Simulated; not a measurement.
# S6FeSn, PBE +U with spin-orbit coupling: a self-consistent calculation at fixed positions

Program: an electronic-structure code (development build), plane waves with its own PAW datasets. The cell is a known structure type with other elements put in, then strained and with its atoms displaced. It was generated, and needn't be a real material.

## Input

Lengths are in Å, energies in eV and positions fractional. Keys for the starting density, mixing and convergence are left out.

```yaml
crystal:
  lattice:
    - [6.222906, 0.021519, 0.068313]
    - [-3.092817, 5.385797, 0.000271]
    - [-3.044477, 1.823453, 5.540754]
  atoms:
    - { symbol: S, position: [0.41181, 0.973451, 0.241579] }
    - { symbol: S, position: [0.998894, 0.209196, 0.252902] }
    - { symbol: S, position: [0.807329, 0.564064, 0.278002] }
    - { symbol: S, position: [0.560234, 0.994713, 0.754317] }
    - { symbol: S, position: [0.019492, 0.795707, 0.759449] }
    - { symbol: S, position: [0.190203, 0.45268, 0.741798] }
    - { symbol: Fe, position: [0.480053, 0.461394, 0.491814], spin: 4, spin_axis: [-0.63381, 0.77304, -0.02634] }
    - { symbol: Sn, position: [0.066475, 0.98465, 0.028678] }
kpoints:
  mp_grid: { grid: [4, 4, 3], shift: [0.0, 0.5, 0.5] }
magnetization:
  noncollinear: true
  spin_orbit: true
scf:
  occupations: { method: fermi_dirac }
hamiltonian:
  pseudopotentials: { kind: paw_fr }
  xc: pbe
  hubbard:
    projectors: all-electron-ortho-atomic
    sites: [{ species: Fe, l: d, u_eff: 1.55 }]
basis:
  ecutwfc: 420
```

## Result

- Free energy: -15911.2373 eV per cell, -1988.9047 eV per atom (its zero depends on the PAW datasets)
- Energy extrapolated to zero smearing: -15911.0928 eV per cell
- Valence electrons: 66
- k-points at the start of the run: 48
- Spin: spinor wavefunctions
- Total spin moment of the cell: about (-1.8, 1.9, -1.4) μB

Electrons near each atom are the smooth valence density's integral over a sphere (radii in Å: S 1.32, Fe 1.40, Sn 1.40). The spheres may overlap, only waves up to 11 Å⁻¹ are summed, and the values aren't ionic charges. The spin moments are the program's own, under a smooth weight round each atom that overlaps its neighbours', so an atom can show some of a neighbour's spin and they needn't add up to the total.

| Atom | Electrons | Spin moment (x, y, z), μB |
|---|---|---|
| S 1 | 5.58 | 0.02, -0.02, 0.01 |
| S 2 | 4.96 | 0.00, 0.00, 0.00 |
| S 3 | 5.05 | 0.08, -0.09, 0.06 |
| S 4 | 4.92 | 0.07, -0.07, 0.06 |
| S 5 | 5.05 | 0.06, -0.07, 0.05 |
| S 6 | 4.99 | 0.09, -0.10, 0.07 |
| Fe 7 | 14.64 | -2.06, 2.23, -1.65 |
| Sn 8 | 12.81 | 0.00, 0.00, 0.00 |

Eigenvalues of the Hubbard occupation matrices (spin and orbital together):

- Fe 7 3d: 0.05 0.07 0.09 0.52 0.54 0.98 0.99 1.00 1.00 1.00

Long-wave Fourier components of the smooth valence density, as its integral over the cell times exp(-iG·r), in electrons:

| h k l | d, Å | Re | Im |
|---|---|---|---|
| 0 0 1 | 5.562 | -3.21 | -2.82 |
| 1 0 0 | 5.181 | 0.67 | -7.49 |
| 0 1 0 | 5.115 | 0.68 | -0.98 |
| 1 -1 -1 | 5.097 | 0.20 | -0.35 |
| 0 1 1 | 4.557 | 19.9 | 3.05 |
| 1 -1 0 | 4.544 | 16.3 | -6.80 |
| 1 0 -1 | 4.485 | 18.6 | -1.82 |
| 1 0 1 | 3.344 | 21.7 | -3.43 |
| 0 1 -1 | 3.280 | 24.0 | 4.81 |
| 1 -1 -2 | 3.276 | 22.9 | -4.38 |
| 1 1 0 | 3.123 | 12.1 | 0.58 |
| 2 -1 -1 | 3.111 | 9.48 | -5.89 |
| 1 -2 -1 | 3.105 | 12.2 | -9.24 |
| 0 1 2 | 2.854 | -5.02 | -6.97 |

This state isn't known to be the ground state.
